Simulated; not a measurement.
# S4GaInNi, LDA with spin-orbit coupling: a self-consistent calculation at fixed positions

Program: an electronic-structure code (development build), plane waves with its own PAW datasets. The cell is a known structure type with other elements put in, at an estimated volume. It was generated, and needn't be a real material.

## Input

Lengths are in Å, energies in eV and positions fractional. Keys for the starting density, mixing and convergence are left out.

```yaml
crystal:
  lattice:
    - [3.750234, 0.0, 0.0]
    - [-1.875117, 3.247799, 0.0]
    - [0.0, 0.0, 12.189458]
  atoms:
    - { symbol: S, position: [0.0, 0.0, 0.342] }
    - { symbol: S, position: [0.3333, 0.6667, 0.102] }
    - { symbol: Ga, position: [0.3333, 0.6667, 0.286] }
    - { symbol: In, position: [0.3333, 0.6667, 0.804] }
    - { symbol: Ni, position: [0.0, 0.0, 0.537], spin: 2, spin_axis: [0.84122, -0.30979, -0.44314] }
    - { symbol: S, position: [0.6667, 0.3333, 0.923] }
    - { symbol: S, position: [0.3333, 0.6667, 0.611] }
kpoints:
  mp_grid: { grid: [6, 6, 2], shift: [0.0, 0.0, 0.5] }
magnetization:
  noncollinear: true
  spin_orbit: true
scf:
  occupations: { method: cold, width: 0.0403 }
hamiltonian:
  pseudopotentials: { kind: paw_fr }
  xc: lda
total_charge: 1
basis:
  ecutwfc: 420
```

## Result

- Free energy: -18425.3929 eV per cell, -2632.1990 eV per atom (its zero depends on the PAW datasets)
- Energy extrapolated to zero smearing: -18425.3928 eV per cell
- Valence electrons: 67
- k-points at the start of the run: 72
- Spin: spinor wavefunctions
- Total spin moment of the cell: about (0.0, 0.0, -1.0) μB

Electrons near each atom are the smooth valence density's integral over a sphere (radii in Å: S 1.32, Ga 1.40, In 1.40, Ni 1.38). The spheres may overlap, only waves up to 11 Å⁻¹ are summed, and the values aren't ionic charges. The spin moments are the program's own, under a smooth weight round each atom that overlaps its neighbours', so an atom can show some of a neighbour's spin and they needn't add up to the total.

| Atom | Electrons | Spin moment (x, y, z), μB |
|---|---|---|
| S 1 | 5.41 | 0.00, 0.00, -0.02 |
| S 2 | 4.90 | 0.00, 0.00, -0.13 |
| Ga 3 | 12.39 | 0.00, 0.00, -0.01 |
| In 4 | 11.48 | 0.00, 0.00, -0.01 |
| Ni 5 | 17.45 | 0.01, 0.00, -0.60 |
| S 6 | 5.05 | 0.00, 0.00, -0.02 |
| S 7 | 5.29 | 0.00, 0.00, -0.10 |

Long-wave Fourier components of the smooth valence density, as its integral over the cell times exp(-iG·r), in electrons:

| h k l | d, Å | Re | Im |
|---|---|---|---|
| 0 0 1 | 12.190 | -13.6 | 1.65 |
| 0 0 2 | 6.095 | -1.03 | 3.42 |
| 0 0 3 | 4.063 | -8.48 | 15.8 |
| 0 1 0 | 3.248 | 3.97 | 17.5 |
| 1 0 0 | 3.248 | 3.97 | -17.5 |
| 1 -1 0 | 3.248 | 3.96 | 17.5 |
| 0 1 1 | 3.138 | -14.0 | -0.68 |
| 0 1 -1 | 3.138 | -18.9 | -2.50 |
| 1 0 1 | 3.138 | -18.9 | 2.50 |
| 1 0 -1 | 3.138 | -14.0 | 0.68 |
| 1 -1 1 | 3.138 | -14.0 | -0.68 |
| 1 -1 -1 | 3.138 | -18.9 | -2.50 |
| 0 0 4 | 3.047 | 7.85 | -27.2 |
| 0 1 2 | 2.866 | 14.8 | -18.6 |

This state isn't known to be the ground state.
